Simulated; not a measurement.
# Be2Se2, PBE: a self-consistent calculation at fixed positions

Program: an electronic-structure code (development build), plane waves with its own PAW datasets. The cell is strained, with displaced atoms. It was generated, and needn't be a real material.

## Input

Lengths are in Å, energies in eV and positions fractional. Keys for the starting density, mixing and convergence are left out.

```yaml
crystal:
  lattice:
    - [-2.647388, 5.288517, 2.688421]
    - [2.51544, -0.014142, 2.584758]
    - [2.50077, 2.570686, 0.000527]
  atoms:
    - { symbol: Be, position: [0.005215, 0.893138, 0.103158] }
    - { symbol: Be, position: [0.475308, 0.567025, 0.965627] }
    - { symbol: Se, position: [0.121466, 0.398522, 0.198263] }
    - { symbol: Se, position: [0.610006, 0.839586, 0.276698] }
kpoints:
  mp_grid: { grid: [3, 6, 6], shift: [0.5, 0.5, 0.5] }
magnetization:
  spin_polarized: false
scf:
  occupations: { method: fermi_dirac }
  lower_state_search: "off"
hamiltonian:
  pseudopotentials: { kind: paw }
  xc: pbe
basis:
  ecutwfc: 420
```

## Result

- Free energy: -11125.4757 eV per cell, -2781.3689 eV per atom (its zero depends on the PAW datasets)
- Energy extrapolated to zero smearing: -11125.4757 eV per cell
- Valence electrons: 36
- k-points at the start of the run: 54
- Spin: not polarised

Electrons near each atom are the smooth valence density's integral over a sphere (radii in Å: Be 1.31, Se 1.40). The spheres may overlap, only waves up to 11 Å⁻¹ are summed, and the values aren't ionic charges.

| Atom | Electrons |
|---|---|
| Be 1 | 2.41 |
| Be 2 | 2.28 |
| Se 3 | 15.42 |
| Se 4 | 15.26 |

Long-wave Fourier components of the smooth valence density, as its integral over the cell times exp(-iG·r), in electrons:

| h k l | d, Å | Re | Im |
|---|---|---|---|
| 1 0 0 | 6.116 | -0.71 | -1.02 |
| 0 1 0 | 3.115 | -3.21 | 3.41 |
| 1 0 1 | 3.102 | 3.66 | -3.39 |
| 2 0 0 | 3.058 | 3.69 | -21.8 |
| 0 1 1 | 3.042 | -0.85 | -0.90 |
| 1 -1 0 | 2.978 | 0.34 | 21.5 |
| 0 0 1 | 2.955 | 2.56 | -21.1 |
| 1 1 1 | 2.955 | -2.70 | 21.3 |
| 2 0 1 | 2.610 | -18.6 | -3.85 |
| 1 1 0 | 2.610 | -18.6 | -1.72 |
| 1 -1 -1 | 2.540 | -18.6 | 1.16 |
| 2 1 1 | 2.394 | 0.20 | -0.11 |
| 2 -1 0 | 2.384 | -1.66 | 0.99 |
| 1 0 -1 | 2.367 | 3.56 | -3.45 |

This state isn't known to be the ground state.
